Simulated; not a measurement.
# O7As2Mg2, a composed functional: a self-consistent calculation at fixed positions

Program: an electronic-structure code (development build), plane waves with its own PAW datasets. The cell matches entry 1528705 of the Crystallography Open Database, at 0.974 times its volume per atom.

## Input

Lengths are in Å, energies in eV and positions fractional. Keys for the starting density, mixing and convergence are left out.

```yaml
crystal:
  lattice:
    - [3.26362, 4.216831, 0.0]
    - [3.26362, -4.216831, 0.0]
    - [1.132264, 0.0, -4.582134]
  atoms:
    - { symbol: O, position: [0.395, 0.065, 0.292] }
    - { symbol: O, position: [0.935, 0.605, 0.708] }
    - { symbol: O, position: [0.605, 0.935, 0.708] }
    - { symbol: O, position: [0.065, 0.395, 0.292] }
    - { symbol: As, position: [0.23, 0.23, 0.108] }
    - { symbol: As, position: [0.77, 0.77, 0.892] }
    - { symbol: O, position: [0.406, 0.406, 0.761] }
    - { symbol: O, position: [0.594, 0.594, 0.239] }
    - { symbol: O, position: [0.0, 0.0, 0.0] }
    - { symbol: Mg, position: [0.303, 0.697, 0.5] }
    - { symbol: Mg, position: [0.697, 0.303, 0.5] }
kpoints:
  mp_grid: { grid: [4, 4, 4], shift: [0.0, 0.0, 0.0] }
magnetization:
  spin_polarized: false
scf:
  occupations: { method: cold, width: 0.0379 }
  lower_state_search: "off"
hamiltonian:
  pseudopotentials: { kind: paw }
  xc: { exchange: { rpbe: 0.1, slater: 0.9 }, correlation: pbesol }
basis:
  ecutwfc: 420
```

## Result

- Free energy: -17160.2162 eV per cell, -1560.0197 eV per atom (its zero depends on the PAW datasets)
- Energy extrapolated to zero smearing: -17160.2162 eV per cell
- Valence electrons: 92
- k-points at the start of the run: 24
- Spin: not polarised

Electrons near each atom are the smooth valence density's integral over a sphere (radii in Å: O 0.95, As 1.40, Mg 1.40). The spheres may overlap, only waves up to 11 Å⁻¹ are summed, and the values aren't ionic charges.

| Atom | Electrons |
|---|---|
| O 1 | 5.82 |
| O 2 | 5.82 |
| O 3 | 5.82 |
| O 4 | 5.82 |
| As 5 | 16.92 |
| As 6 | 16.92 |
| O 7 | 5.73 |
| O 8 | 5.73 |
| O 9 | 5.92 |
| Mg 10 | 9.71 |
| Mg 11 | 9.71 |

Long-wave Fourier components of the smooth valence density, as its integral over the cell times exp(-iG·r), in electrons:

| h k l | d, Å | Re | Im |
|---|---|---|---|
| 0 1 0 | 5.066 | -4.72 | 0.00 |
| 1 0 0 | 5.066 | -4.72 | 0.00 |
| 0 0 1 | 4.582 | 2.66 | 0.00 |
| 1 -1 0 | 4.217 | 16.2 | 0.00 |
| 0 1 1 | 3.778 | -6.67 | 0.00 |
| 1 0 1 | 3.778 | -6.67 | 0.00 |
| 1 1 0 | 3.168 | -15.0 | 0.00 |
| 0 1 -1 | 3.114 | 26.6 | 0.00 |
| 1 0 -1 | 3.114 | 26.6 | 0.00 |
| 1 -1 1 | 3.103 | 34.2 | 0.00 |
| 1 -1 -1 | 3.103 | 34.2 | 0.00 |
| 1 1 1 | 2.959 | -35.0 | 0.00 |
| 1 -2 0 | 2.570 | 8.70 | 0.00 |
| 2 -1 0 | 2.570 | 8.70 | 0.00 |

This state isn't known to be the ground state.
